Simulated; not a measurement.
# Ge2Cd2Sr, PBE: a self-consistent calculation at fixed positions

Program: an electronic-structure code (development build), plane waves with its own PAW datasets. The cell is a known structure type with other elements put in, then strained and with its atoms displaced. It was generated, and needn't be a real material.

## Input

Lengths are in Å, energies in eV and positions fractional. Keys for the starting density, mixing and convergence are left out.

```yaml
crystal:
  lattice:
    - [-0.113049, 4.615122, -0.085025]
    - [4.719984, -0.113049, 0.007236]
    - [2.295022, 2.350263, -5.476359]
  atoms:
    - { symbol: Ge, position: [0.391818, 0.421274, 0.203077] }
    - { symbol: Ge, position: [0.607441, 0.611889, 0.764589] }
    - { symbol: Cd, position: [0.749617, 0.230618, 0.485519] }
    - { symbol: Cd, position: [0.236554, 0.714259, 0.521715] }
    - { symbol: Sr, position: [0.992128, 0.975469, 0.029934] }
kpoints:
  mp_grid: { grid: [4, 4, 4], shift: [0.5, 0.0, 0.5] }
magnetization:
  spin_polarized: false
scf:
  occupations: { method: fermi_dirac }
  lower_state_search: "off"
hamiltonian:
  pseudopotentials: { kind: paw }
  xc: pbe
basis:
  ecutwfc: 420
```

## Result

- Free energy: -28644.3890 eV per cell, -5728.8778 eV per atom (its zero depends on the PAW datasets)
- Energy extrapolated to zero smearing: -28644.3671 eV per cell
- Valence electrons: 78
- k-points at the start of the run: 32
- Spin: not polarised

Electrons near each atom are the smooth valence density's integral over a sphere (radii in Å: Ge 1.40, Cd 1.40, Sr 1.40). The spheres may overlap, only waves up to 11 Å⁻¹ are summed, and the values aren't ionic charges.

| Atom | Electrons |
|---|---|
| Ge 1 | 12.98 |
| Ge 2 | 13.02 |
| Cd 3 | 18.80 |
| Cd 4 | 18.86 |
| Sr 5 | 8.01 |

Long-wave Fourier components of the smooth valence density, as its integral over the cell times exp(-iG·r), in electrons:

| h k l | d, Å | Re | Im |
|---|---|---|---|
| 0 0 1 | 5.435 | -22.7 | -0.17 |
| 0 1 0 | 4.329 | -14.1 | 2.68 |
| 0 1 1 | 4.323 | -11.9 | -0.48 |
| 1 0 1 | 4.300 | -8.72 | -2.67 |
| 1 0 0 | 4.188 | -10.1 | 0.32 |
| 1 -1 0 | 3.379 | -3.08 | 5.39 |
| 1 1 1 | 3.219 | -2.74 | -5.36 |
| 1 -1 1 | 2.906 | 35.1 | -4.18 |
| 1 0 2 | 2.900 | 8.39 | 0.48 |
| 0 1 -1 | 2.876 | 15.7 | 0.79 |
| 0 1 2 | 2.871 | 19.2 | 0.66 |
| 1 -1 -1 | 2.834 | 31.9 | -2.38 |
| 1 1 2 | 2.800 | 30.8 | 3.78 |
| 1 0 -1 | 2.799 | 8.76 | -0.12 |

This state isn't known to be the ground state.
